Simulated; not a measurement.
# BaFe2Tl2, BLYP: a self-consistent calculation at fixed positions

Program: an electronic-structure code (development build), plane waves with its own PAW datasets. The cell is a known structure type with other elements put in, then strained and with its atoms displaced. It was generated, and needn't be a real material.

## Input

Lengths are in Å, energies in eV and positions fractional. Keys for the starting density, mixing and convergence are left out.

```yaml
crystal:
  lattice:
    - [-2.893294, 2.836617, 0.004133]
    - [-0.004247, 2.841946, 6.604901]
    - [2.8872, 2.83048, 0.003092]
  atoms:
    - { symbol: Ba, position: [0.00629, 0.989169, 0.976059] }
    - { symbol: Fe, position: [0.722266, 0.493399, 0.234868] }
    - { symbol: Fe, position: [0.25177, 0.503938, 0.7904] }
    - { symbol: Tl, position: [0.63219, 0.696871, 0.668046] }
    - { symbol: Tl, position: [0.360628, 0.287479, 0.360282] }
kpoints:
  mp_grid: { grid: [5, 3, 5], shift: [0.0, 0.0, 0.0] }
magnetization:
  spin_polarized: false
scf:
  occupations: { method: fermi_dirac }
  lower_state_search: "off"
hamiltonian:
  pseudopotentials: { kind: paw }
  xc: blyp
basis:
  ecutwfc: 420
```

## Result

- Free energy: -37883.9724 eV per cell, -7576.7945 eV per atom (its zero depends on the PAW datasets)
- Energy extrapolated to zero smearing: -37883.8204 eV per cell
- Valence electrons: 68
- k-points at the start of the run: 38
- Spin: not polarised

Electrons near each atom are the smooth valence density's integral over a sphere (radii in Å: Ba 1.40, Fe 1.40, Tl 1.40). The spheres may overlap, only waves up to 11 Å⁻¹ are summed, and the values aren't ionic charges.

| Atom | Electrons |
|---|---|
| Ba 1 | 7.43 |
| Fe 2 | 16.06 |
| Fe 3 | 16.06 |
| Tl 4 | 11.85 |
| Tl 5 | 11.78 |

Long-wave Fourier components of the smooth valence density, as its integral over the cell times exp(-iG·r), in electrons:

| h k l | d, Å | Re | Im |
|---|---|---|---|
| 0 1 0 | 6.601 | -28.3 | -0.03 |
| 1 1 0 | 3.875 | -1.10 | -0.23 |
| 1 0 0 | 3.871 | -8.88 | -0.66 |
| 0 1 1 | 3.867 | -11.5 | 1.92 |
| 0 0 1 | 3.864 | -0.42 | 1.27 |
| 0 2 0 | 3.301 | 15.2 | -0.34 |
| 1 2 0 | 2.984 | 12.7 | 1.55 |
| 0 2 1 | 2.979 | 21.3 | 0.72 |
| 1 -1 0 | 2.978 | 17.1 | -0.59 |
| 0 1 -1 | 2.975 | 12.9 | 1.22 |
| 1 0 -1 | 2.890 | -5.88 | -2.73 |
| 1 1 1 | 2.833 | -5.25 | 0.10 |
| 1 1 -1 | 2.648 | 19.1 | 2.52 |
| 1 -1 -1 | 2.647 | 21.5 | 2.43 |

This state isn't known to be the ground state.
